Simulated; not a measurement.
# Cu4Bi4Ba4, BLYP: a self-consistent calculation at fixed positions

Program: an electronic-structure code (development build), plane waves with its own PAW datasets. The cell is a slab in vacuum. It was generated, and needn't be a real material.

## Input

Lengths are in Å, energies in eV and positions fractional. Keys for the starting density, mixing and convergence are left out.

```yaml
crystal:
  lattice:
    - [9.089366, 0.0, 0.0]
    - [-0.060749, -4.586913, 0.0]
    - [0.0, 0.0, 20.44964]
  atoms:
    - { symbol: Cu, position: [0.746233, 0.39352, 0.092088] }
    - { symbol: Cu, position: [0.741858, 0.983862, 0.289032] }
    - { symbol: Cu, position: [0.258836, 0.93521, 0.164071] }
    - { symbol: Cu, position: [0.25899, 0.452257, 0.36025] }
    - { symbol: Bi, position: [0.280512, 0.446987, 0.100683] }
    - { symbol: Bi, position: [0.24827, 0.950963, 0.286976] }
    - { symbol: Bi, position: [0.745119, 0.985693, 0.161097] }
    - { symbol: Bi, position: [0.749279, 0.445045, 0.369452] }
    - { symbol: Ba, position: [0.999699, 0.971292, 0.035297] }
    - { symbol: Ba, position: [0.006411, 0.437742, 0.229926] }
    - { symbol: Ba, position: [0.487487, 0.89321, 0.026846] }
    - { symbol: Ba, position: [0.497503, 0.466456, 0.236474] }
kpoints:
  mp_grid: { grid: [2, 4, 1], shift: [0.5, 0.5, 0.0] }
magnetization:
  spin_polarized: false
scf:
  occupations: { method: fermi_dirac, width: 0.1219 }
  lower_state_search: "off"
hamiltonian:
  pseudopotentials: { kind: paw }
  xc: blyp
basis:
  ecutwfc: 420
```

## Result

- Free energy: -100113.1707 eV per cell, -8342.7642 eV per atom (its zero depends on the PAW datasets)
- Energy extrapolated to zero smearing: -100112.9742 eV per cell
- Valence electrons: 176
- k-points at the start of the run: 4
- Spin: not polarised

Electrons near each atom are the smooth valence density's integral over a sphere (radii in Å: Cu 1.40, Bi 1.40, Ba 1.40). The spheres may overlap, only waves up to 11 Å⁻¹ are summed, and the values aren't ionic charges.

| Atom | Electrons |
|---|---|
| Cu 1 | 18.52 |
| Cu 2 | 18.40 |
| Cu 3 | 18.59 |
| Cu 4 | 18.17 |
| Bi 5 | 13.12 |
| Bi 6 | 13.08 |
| Bi 7 | 13.14 |
| Bi 8 | 12.81 |
| Ba 9 | 7.34 |
| Ba 10 | 7.40 |
| Ba 11 | 7.37 |
| Ba 12 | 7.41 |

Long-wave Fourier components of the smooth valence density, as the integral over the cell of the density times exp(-iG·r), in electrons:

| h k l | d, Å | Re | Im |
|---|---|---|---|
| 0 0 1 | 20.450 | 36.1 | -129 |
| 0 0 2 | 10.225 | -37.5 | -22.8 |
| 1 0 0 | 9.089 | -6.42 | -0.74 |
| 1 0 1 | 8.305 | -4.28 | 6.93 |
| 1 0 -1 | 8.305 | 0.18 | -1.53 |
| 0 0 3 | 6.816 | 16.2 | -20.0 |
| 1 0 2 | 6.793 | 2.20 | 5.55 |
| 1 0 -2 | 6.793 | -1.35 | 3.09 |
| 1 0 3 | 5.453 | 1.36 | 5.50 |
| 1 0 -3 | 5.453 | -2.73 | 2.54 |
| 0 0 4 | 5.112 | -28.0 | -31.7 |
| 0 1 0 | 4.587 | 2.59 | -8.94 |
| 2 0 0 | 4.544 | -87.0 | 5.05 |
| 0 1 1 | 4.476 | 8.18 | -5.86 |

This state isn't known to be the ground state.
